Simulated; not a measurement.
# HgO2Cs2, r2SCAN: a self-consistent calculation at fixed positions

Program: an electronic-structure code (development build), plane waves with its own PAW datasets. The cell is a known structure type with other elements put in, at an estimated volume. It was generated, and needn't be a real material.

## Input

Lengths are in Å, energies in eV and positions fractional. Keys for the starting density, mixing and convergence are left out.

```yaml
crystal:
  lattice:
    - [0.0, 4.184972, 0.0]
    - [4.184972, 0.0, 0.0]
    - [2.092486, 2.092486, -7.459286]
  atoms:
    - { symbol: Hg, position: [0.0, 0.0, 0.0] }
    - { symbol: O, position: [0.1399, 0.1399, 0.7202] }
    - { symbol: O, position: [0.8601, 0.8601, 0.2798] }
    - { symbol: Cs, position: [0.3302, 0.3302, 0.3396] }
    - { symbol: Cs, position: [0.6698, 0.6698, 0.6604] }
kpoints:
  mp_grid: { grid: [5, 5, 3], shift: [0.5, 0.5, 0.0] }
magnetization:
  spin_polarized: false
scf:
  occupations: { method: fermi_dirac }
  lower_state_search: "off"
hamiltonian:
  pseudopotentials: { kind: paw }
  xc: r2scan
basis:
  ecutwfc: 500
```

## Result

- Free energy: -26337.0237 eV per cell, -5267.4047 eV per atom (its zero depends on the PAW datasets)
- Energy extrapolated to zero smearing: -26337.0237 eV per cell
- Valence electrons: 50
- k-points at the start of the run: 24
- Spin: not polarised

Electrons near each atom are the smooth valence density's integral over a sphere (radii in Å: Hg 1.40, O 0.95, Cs 1.40). The spheres may overlap, only waves up to 11 Å⁻¹ are summed, and the values aren't ionic charges.

| Atom | Electrons |
|---|---|
| Hg 1 | 18.65 |
| O 2 | 5.56 |
| O 3 | 5.56 |
| Cs 4 | 6.72 |
| Cs 5 | 6.72 |

Long-wave Fourier components of the smooth valence density, as its integral over the cell times exp(-iG·r), in electrons:

| h k l | d, Å | Re | Im |
|---|---|---|---|
| 0 0 1 | 7.459 | 8.21 | 0.00 |
| 0 1 0 | 4.029 | 17.3 | 0.00 |
| 0 1 1 | 4.029 | 17.3 | 0.00 |
| 1 0 0 | 4.029 | 17.3 | 0.00 |
| 1 0 1 | 4.029 | 17.3 | 0.00 |
| 0 0 2 | 3.730 | 0.96 | 0.00 |
| 0 1 2 | 3.202 | 11.6 | 0.00 |
| 0 1 -1 | 3.202 | 11.6 | 0.00 |
| 1 0 2 | 3.202 | 11.6 | 0.00 |
| 1 0 -1 | 3.202 | 11.6 | 0.00 |
| 1 1 1 | 2.959 | 27.1 | 0.00 |
| 1 -1 0 | 2.959 | 27.1 | 0.00 |
| 1 1 0 | 2.751 | 7.33 | 0.00 |
| 1 1 2 | 2.751 | 7.33 | 0.00 |

This state isn't known to be the ground state.
